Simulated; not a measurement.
# Al2S4Hg, r2SCAN: a self-consistent calculation at fixed positions

Program: an electronic-structure code (development build), plane waves with its own PAW datasets. The cell is a crystal's, with a point defect. It was generated, and needn't be a real material.

## Input

Lengths are in Å, energies in eV and positions fractional. Keys for the starting density, mixing and convergence are left out.

```yaml
crystal:
  lattice:
    - [0.147268, 5.369561, 0.014516]
    - [5.550577, 0.147268, 0.032336]
    - [2.818696, 2.744845, -4.974917]
  atoms:
    - { symbol: Al, position: [0.486704, 0.485834, 0.021579] }
    - { symbol: S, position: [0.007707, 0.037249, 0.998152] }
    - { symbol: Al, position: [0.724097, 0.250485, 0.523102] }
    - { symbol: Hg, position: [0.389185, 0.402347, 0.729582] }
    - { symbol: S, position: [0.565872, 0.143268, 0.266173] }
    - { symbol: S, position: [0.861294, 0.879427, 0.69561] }
    - { symbol: S, position: [0.166078, 0.599121, 0.26169] }
kpoints:
  mp_grid: { grid: [4, 4, 4], shift: [0.5, 0.5, 0.5] }
magnetization:
  spin_polarized: false
scf:
  occupations: { method: fermi_dirac }
  lower_state_search: "off"
hamiltonian:
  pseudopotentials: { kind: paw }
  xc: r2scan
basis:
  ecutwfc: 500
```

## Result

- Free energy: -18530.8743 eV per cell, -2647.2678 eV per atom (its zero depends on the PAW datasets)
- Energy extrapolated to zero smearing: -18530.8377 eV per cell
- Valence electrons: 50
- k-points at the start of the run: 32
- Spin: not polarised

Electrons near each atom are the smooth valence density's integral over a sphere (radii in Å: Al 1.40, S 1.32, Hg 1.40). The spheres may overlap, only waves up to 11 Å⁻¹ are summed, and the values aren't ionic charges.

| Atom | Electrons |
|---|---|
| Al 1 | 3.06 |
| S 2 | 5.22 |
| Al 3 | 2.84 |
| Hg 4 | 19.00 |
| S 5 | 5.45 |
| S 6 | 5.41 |
| S 7 | 5.42 |

Long-wave Fourier components of the smooth valence density, as the integral over the cell of the density times exp(-iG·r), in electrons:

| h k l | d, Å | Re | Im |
|---|---|---|---|
| 0 0 1 | 4.998 | -0.03 | 11.8 |
| 0 1 0 | 4.872 | -8.30 | -9.89 |
| 0 1 1 | 4.825 | 9.19 | -8.43 |
| 1 0 0 | 4.736 | -8.89 | -7.95 |
| 1 0 1 | 4.717 | 8.74 | -9.21 |
| 1 1 1 | 3.963 | -7.34 | -0.47 |
| 1 -1 0 | 3.755 | 15.4 | 1.84 |
| 1 1 0 | 3.124 | 6.48 | 20.2 |
| 1 1 2 | 3.087 | 4.84 | -21.1 |
| 1 -1 1 | 3.009 | -0.09 | 20.0 |
| 1 -1 -1 | 2.996 | 2.69 | -18.9 |
| 0 1 -1 | 2.871 | -2.32 | 7.54 |
| 0 1 2 | 2.841 | 9.71 | 6.62 |
| 1 0 -1 | 2.837 | -1.57 | 6.45 |

This state isn't known to be the ground state.
